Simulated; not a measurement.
# TbSiAu3, a composed functional: a self-consistent calculation at fixed positions

Program: an electronic-structure code (development build), plane waves with its own PAW datasets. The cell is a known structure type with other elements put in, at an estimated volume. It was generated, and needn't be a real material.

## Input

Lengths are in Å, energies in eV and positions fractional. Keys for the starting density, mixing and convergence are left out.

```yaml
crystal:
  lattice:
    - [4.443062, 0.0, 0.0]
    - [0.0, 4.443062, 0.0]
    - [0.0, 0.0, 4.443062]
  atoms:
    - { symbol: Tb, position: [0.0, 0.0, 0.0] }
    - { symbol: Si, position: [0.5, 0.5, 0.5] }
    - { symbol: Au, position: [0.0, 0.5, 0.5] }
    - { symbol: Au, position: [0.5, 0.0, 0.5] }
    - { symbol: Au, position: [0.5, 0.5, 0.0] }
kpoints:
  mp_grid: { grid: [2, 2, 2], shift: [0, 0, 0] }
magnetization:
  spin_polarized: false
scf:
  occupations: { method: fermi_dirac }
hamiltonian:
  pseudopotentials: { kind: paw }
  xc:
    exchange: hjs_pbesol
    correlation: pbesol
    exx: { coeff: 0.265, omega: 0.191 }
basis:
  ecutwfc: 420
```

## Result

The hybrid ran on the mesh above. Its free energy and density were then corrected to a 4×4×4 mesh, by adding the change that a PBEsol run showed between the two meshes.

- Free energy: -49635.0379 eV per cell, -9927.0076 eV per atom (its zero depends on the PAW datasets)
- Valence electrons: 80
- Spin: not polarised

Electrons near each atom are the smooth valence density's integral over a sphere (radii in Å: Tb 1.40, Si 1.40, Au 1.40). The spheres may overlap, only waves up to 11 Å⁻¹ are summed, and the values aren't ionic charges.

| Atom | Electrons |
|---|---|
| Tb 1 | 16.67 |
| Si 2 | 5.31 |
| Au 3 | 18.33 |
| Au 4 | 18.33 |
| Au 5 | 18.33 |

Long-wave Fourier components of the smooth valence density, as its integral over the cell times exp(-iG·r), in electrons:

| h k l | d, Å | Re | Im |
|---|---|---|---|
| 0 0 1 | 4.443 | -2.75 | 0.00 |
| 0 1 0 | 4.443 | -2.75 | 0.00 |
| 1 0 0 | 4.443 | -2.75 | 0.00 |
| 0 1 1 | 3.142 | 0.88 | 0.00 |
| 0 1 -1 | 3.142 | 0.88 | 0.00 |
| 1 0 1 | 3.142 | 0.88 | 0.00 |
| 1 0 -1 | 3.142 | 0.88 | 0.00 |
| 1 1 0 | 3.142 | 0.88 | 0.00 |
| 1 -1 0 | 3.142 | 0.88 | 0.00 |
| 1 1 1 | 2.565 | 39.4 | 0.00 |
| 1 1 -1 | 2.565 | 39.4 | 0.00 |
| 1 -1 1 | 2.565 | 39.4 | 0.00 |
| 1 -1 -1 | 2.565 | 39.4 | 0.00 |
| 0 0 2 | 2.221 | 33.8 | 0.00 |

A later search on this cell and these settings reached a state 61 meV per atom lower, so the state above isn't the ground state.
